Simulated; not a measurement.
# Ge3LaRh, r2SCANh: a self-consistent calculation at fixed positions

Program: an electronic-structure code (development build), plane waves with its own PAW datasets. The cell is a known structure type with other elements put in, at an estimated volume. It was generated, and needn't be a real material.

## Input

Lengths are in Å, energies in eV and positions fractional. Keys for the starting density, mixing and convergence are left out.

```yaml
crystal:
  lattice:
    - [0.0, 4.376068, 0.0]
    - [4.376068, 0.0, 0.0]
    - [2.188034, 2.188034, -4.96386]
  atoms:
    - { symbol: Ge, position: [0.7702, 0.7702, 0.4596] }
    - { symbol: La, position: [0.3361, 0.3361, 0.3278] }
    - { symbol: Ge, position: [0.6008, 0.1008, 0.7984] }
    - { symbol: Ge, position: [0.1008, 0.6008, 0.7984] }
    - { symbol: Rh, position: [0.0, 0.0, 0.0] }
kpoints:
  mp_grid: { grid: [3, 3, 2], shift: [0, 0, 0] }
magnetization:
  spin_polarized: false
scf:
  occupations: { method: fermi_dirac }
hamiltonian:
  pseudopotentials: { kind: paw }
  xc: r2scanh
basis:
  ecutwfc: 500
```

## Result

The hybrid ran on the mesh above. Its free energy and density were then corrected to a 5×5×4 mesh, by adding the change that an r2SCAN run showed between the two meshes.

- Free energy: -25590.8502 eV per cell, -5118.1700 eV per atom (its zero depends on the PAW datasets)
- Valence electrons: 70
- k-points at the start of the run: 8
- Spin: not polarised

Electrons near each atom are the smooth valence density's integral over a sphere (radii in Å: Ge 1.40, La 1.40, Rh 1.40). The spheres may overlap, only waves up to 11 Å⁻¹ are summed, and the values aren't ionic charges.

| Atom | Electrons |
|---|---|
| Ge 1 | 13.15 |
| La 2 | 8.25 |
| Ge 3 | 13.12 |
| Ge 4 | 13.12 |
| Rh 5 | 16.74 |

Long-wave Fourier components of the smooth valence density, as its integral over the cell times exp(-iG·r), in electrons:

| h k l | d, Å | Re | Im |
|---|---|---|---|
| 0 0 1 | 4.964 | 6.40 | 13.4 |
| 0 1 0 | 4.004 | 11.5 | 5.97 |
| 0 1 1 | 4.004 | 11.5 | -5.97 |
| 1 0 0 | 4.004 | 11.5 | 5.97 |
| 1 0 1 | 4.004 | 11.5 | -5.97 |
| 1 1 1 | 3.094 | 5.30 | 0.00 |
| 1 -1 0 | 3.094 | 5.30 | 0.00 |
| 0 1 2 | 2.639 | 9.25 | 8.47 |
| 0 1 -1 | 2.639 | 9.25 | -8.47 |
| 1 0 2 | 2.639 | 9.25 | 8.47 |
| 1 0 -1 | 2.639 | 9.25 | -8.47 |
| 1 1 0 | 2.626 | -5.92 | 21.9 |
| 1 1 2 | 2.626 | -5.92 | -21.9 |
| 1 -1 1 | 2.626 | -5.92 | -21.9 |

This state isn't known to be the ground state.
